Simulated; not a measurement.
# Te2Pr4O4, a composed functional: a self-consistent calculation at fixed positions

Program: an electronic-structure code (development build), plane waves with its own PAW datasets. The cell is a known structure type with other elements put in, at an estimated volume. It was generated, and needn't be a real material.

## Input

Lengths are in Å, energies in eV and positions fractional. Keys for the starting density, mixing and convergence are left out.

```yaml
crystal:
  lattice:
    - [4.002337, 4.002337, 0.0]
    - [-4.002337, 4.002337, 0.0]
    - [2.001169, 2.001169, -6.343958]
  atoms:
    - { symbol: Te, position: [0.0, 0.0, 0.0] }
    - { symbol: Te, position: [0.5, 0.5, 0.0] }
    - { symbol: Pr, position: [0.344, 0.0, 0.312], spin: 2.0 }
    - { symbol: Pr, position: [0.844, 0.5, 0.312], spin: 2.0 }
    - { symbol: Pr, position: [0.156, 0.5, 0.688], spin: 2.0 }
    - { symbol: Pr, position: [0.656, 0.0, 0.688], spin: 2.0 }
    - { symbol: O, position: [0.0, 0.25, 0.5] }
    - { symbol: O, position: [0.5, 0.75, 0.5] }
    - { symbol: O, position: [0.0, 0.75, 0.5] }
    - { symbol: O, position: [0.5, 0.25, 0.5] }
kpoints:
  mp_grid: { grid: [4, 3, 3], shift: [0.0, 0.5, 0.5] }
magnetization:
  spin_polarized: true
scf:
  occupations: { method: fermi_dirac, width: 0.0117 }
hamiltonian:
  pseudopotentials: { kind: paw }
  xc: { exchange: r2scan, correlation: pbesol }
basis:
  ecutwfc: 500
```

## Result

- Free energy: -44147.3686 eV per cell, -4414.7369 eV per atom (its zero depends on the PAW datasets)
- Energy extrapolated to zero smearing: -44147.3686 eV per cell
- Valence electrons: 108
- k-points at the start of the run: 14
- Spin: collinear
- Total spin moment of the cell: about 8.0 μB

Electrons near each atom are the smooth valence density's integral over a sphere (radii in Å: Te 1.40, Pr 1.40, O 0.95). The spheres may overlap, only waves up to 11 Å⁻¹ are summed, and the values aren't ionic charges. The spin moments are the program's own, from other spheres that don't overlap.

| Atom | Electrons | Spin moment, μB |
|---|---|---|
| Te 1 | 14.27 | -0.03 |
| Te 2 | 14.27 | -0.03 |
| Pr 3 | 10.46 | 1.91 |
| Pr 4 | 10.46 | 1.91 |
| Pr 5 | 10.46 | 1.91 |
| Pr 6 | 10.46 | 1.91 |
| O 7 | 5.78 | -0.04 |
| O 8 | 5.78 | -0.04 |
| O 9 | 5.78 | -0.04 |
| O 10 | 5.78 | -0.04 |

Long-wave Fourier components of the smooth valence density, as its integral over the cell times exp(-iG·r), in electrons:

| h k l | d, Å | Re | Im |
|---|---|---|---|
| 0 0 1 | 6.344 | -10.6 | 0.00 |
| 1 1 0 | 3.817 | 6.27 | 0.00 |
| 1 1 1 | 3.817 | 6.27 | 0.00 |
| 1 -1 0 | 3.817 | 6.27 | 0.00 |
| 1 -1 1 | 3.817 | 6.27 | 0.00 |
| 0 0 2 | 3.172 | 21.6 | 0.00 |
| 1 1 2 | 2.907 | 39.5 | 0.00 |
| 1 -1 2 | 2.907 | 39.5 | 0.00 |
| 1 1 -1 | 2.907 | 39.5 | 0.00 |
| 1 -1 -1 | 2.907 | 39.5 | 0.00 |
| 0 2 0 | 2.830 | 20.9 | 0.00 |
| 2 0 1 | 2.830 | 20.9 | 0.00 |
| 0 2 1 | 2.585 | 25.8 | 0.00 |
| 0 2 -1 | 2.585 | 25.8 | 0.00 |

This state isn't known to be the ground state. An open f shell has many self-consistent states, and a run often ends in a higher one.
